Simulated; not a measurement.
# Co2O4, r2SCAN: a self-consistent calculation at fixed positions

Program: an electronic-structure code (development build), plane waves with its own PAW datasets. The cell is a known structure type with other elements put in, at an estimated volume. It was generated, and needn't be a real material.

## Input

Lengths are in Å, energies in eV and positions fractional. Keys for the starting density, mixing and convergence are left out.

```yaml
crystal:
  lattice:
    - [4.41661086, 0.0, 0.0]
    - [0.0, 4.41661086, 0.0]
    - [0.0, 0.0, 2.90326655]
  atoms:
    - { symbol: Co, position: [0.0, 0.0, 0.0], spin: 5.0 }
    - { symbol: Co, position: [0.5, 0.5, 0.5], spin: -5.0 }
    - { symbol: O, position: [0.304, 0.304, 0.0] }
    - { symbol: O, position: [0.696, 0.696, 0.0] }
    - { symbol: O, position: [0.804, 0.196, 0.5] }
    - { symbol: O, position: [0.196, 0.804, 0.5] }
kpoints:
  mp_grid: { grid: [4, 4, 6], shift: [0.0, 0.0, 0.0] }
magnetization:
  spin_polarized: true
scf:
  occupations: { method: fermi_dirac }
hamiltonian:
  pseudopotentials: { kind: paw }
  xc: r2scan
basis:
  ecutwfc: 500
```

## Result

- Free energy: -12533.3419 eV per cell, -2088.8903 eV per atom (its zero depends on the PAW datasets)
- Energy extrapolated to zero smearing: -12533.3101 eV per cell
- Valence electrons: 58
- k-points at the start of the run: 28
- Spin: collinear
- Total spin moment of the cell: about -2.1 μB

Electrons near each atom are the smooth valence density's integral over a sphere (radii in Å: Co 1.39, O 0.95). The spheres may overlap, only waves up to 11 Å⁻¹ are summed, and the values aren't ionic charges. The spin moments are the program's own, from other spheres that don't overlap.

| Atom | Electrons | Spin moment, μB |
|---|---|---|
| Co 1 | 17.78 | -0.57 |
| Co 2 | 17.78 | -0.57 |
| O 3 | 5.63 | -0.21 |
| O 4 | 5.63 | -0.21 |
| O 5 | 5.63 | -0.21 |
| O 6 | 5.63 | -0.21 |

Long-wave Fourier components of the smooth valence density, as the integral over the cell of the density times exp(-iG·r), in electrons:

| h k l | d, Å | Re | Im |
|---|---|---|---|
| 1 1 0 | 3.123 | 27.1 | 0.00 |
| 1 -1 0 | 3.123 | 27.1 | 0.00 |
| 0 1 1 | 2.426 | 16.9 | 0.00 |
| 0 1 -1 | 2.426 | 16.9 | 0.00 |
| 1 0 1 | 2.426 | 16.9 | 0.00 |
| 1 0 -1 | 2.426 | 16.9 | 0.00 |
| 0 2 0 | 2.208 | 10.1 | 0.00 |
| 2 0 0 | 2.208 | 10.1 | 0.00 |
| 1 1 1 | 2.126 | -11.5 | 0.00 |
| 1 1 -1 | 2.126 | -11.5 | 0.00 |
| 1 -1 1 | 2.126 | 11.5 | 0.00 |
| 1 -1 -1 | 2.126 | 11.5 | 0.00 |
| 1 2 0 | 1.975 | 6.99 | 0.00 |
| 1 -2 0 | 1.975 | -6.99 | 0.00 |

This state isn't known to be the ground state.
